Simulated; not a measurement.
# Co3B2Ce, HSE06: a self-consistent calculation at fixed positions

Program: an electronic-structure code (development build), plane waves with its own PAW datasets. The cell is strained, with displaced atoms. It was generated, and needn't be a real material.

## Input

Lengths are in Å, energies in eV and positions fractional. Keys for the starting density, mixing and convergence are left out.

```yaml
crystal:
  lattice:
    - [5.16247213, 0.00453537, -0.00190024]
    - [-2.57730832, 4.46983487, 1.804e-05]
    - [-0.00114067, -0.00064606, 3.09561219]
  atoms:
    - { symbol: Co, position: [0.49871173, 0.98421067, 0.50676866] }
    - { symbol: Co, position: [0.49168651, 0.49611147, 0.51205615] }
    - { symbol: Co, position: [0.02539881, 0.51955767, 0.49516221] }
    - { symbol: B, position: [0.31774126, 0.6681474, 0.01821847] }
    - { symbol: B, position: [0.65724266, 0.30702672, 0.99499325] }
    - { symbol: Ce, position: [0.99707051, 0.01561768, 0.99856119] }
kpoints:
  mp_grid: { grid: [2, 2, 4], shift: [0, 0, 0] }
magnetization:
  spin_polarized: false
scf:
  occupations: { method: fermi_dirac, width: 0.0496 }
hamiltonian:
  pseudopotentials: { kind: paw }
  xc: hse06
basis:
  ecutwfc: 420
```

## Result

The hybrid ran on the mesh above. Its free energy and density were then corrected to a 4×4×6 mesh, by adding the change that a PBE run showed between the two meshes.

- Free energy: -22263.1987 eV per cell, -3710.5331 eV per atom (its zero depends on the PAW datasets)
- Valence electrons: 69
- k-points at the start of the run: 12
- Spin: not polarised

Electrons near each atom are the smooth valence density's integral over a sphere (radii in Å: Co 1.39, B 1.15, Ce 1.40). The spheres may overlap, only waves up to 11 Å⁻¹ are summed, and the values aren't ionic charges.

| Atom | Electrons |
|---|---|
| Co 1 | 17.30 |
| Co 2 | 17.08 |
| Co 3 | 17.25 |
| B 4 | 2.93 |
| B 5 | 2.74 |
| Ce 6 | 9.35 |

Long-wave Fourier components of the smooth valence density, as its integral over the cell times exp(-iG·r), in electrons:

| h k l | d, Å | Re | Im |
|---|---|---|---|
| 1 0 0 | 4.474 | -9.49 | -3.29 |
| 0 1 0 | 4.472 | -9.06 | 2.04 |
| 1 -1 0 | 4.468 | -9.76 | 3.19 |
| 0 0 1 | 3.096 | -31.0 | 1.05 |
| 1 1 0 | 2.584 | -6.04 | 3.00 |
| 2 -1 0 | 2.581 | -6.30 | 1.00 |
| 1 -2 0 | 2.580 | -6.44 | 3.70 |
| 1 0 -1 | 2.547 | 13.9 | 4.17 |
| 0 1 -1 | 2.546 | 13.6 | -2.69 |
| 1 -1 -1 | 2.545 | 13.3 | -2.25 |
| 0 1 1 | 2.545 | 13.9 | -2.59 |
| 1 0 1 | 2.545 | 13.6 | 0.85 |
| 1 -1 1 | 2.544 | 13.5 | -0.59 |
| 2 0 0 | 2.237 | 32.2 | -2.09 |

This state isn't known to be the ground state.
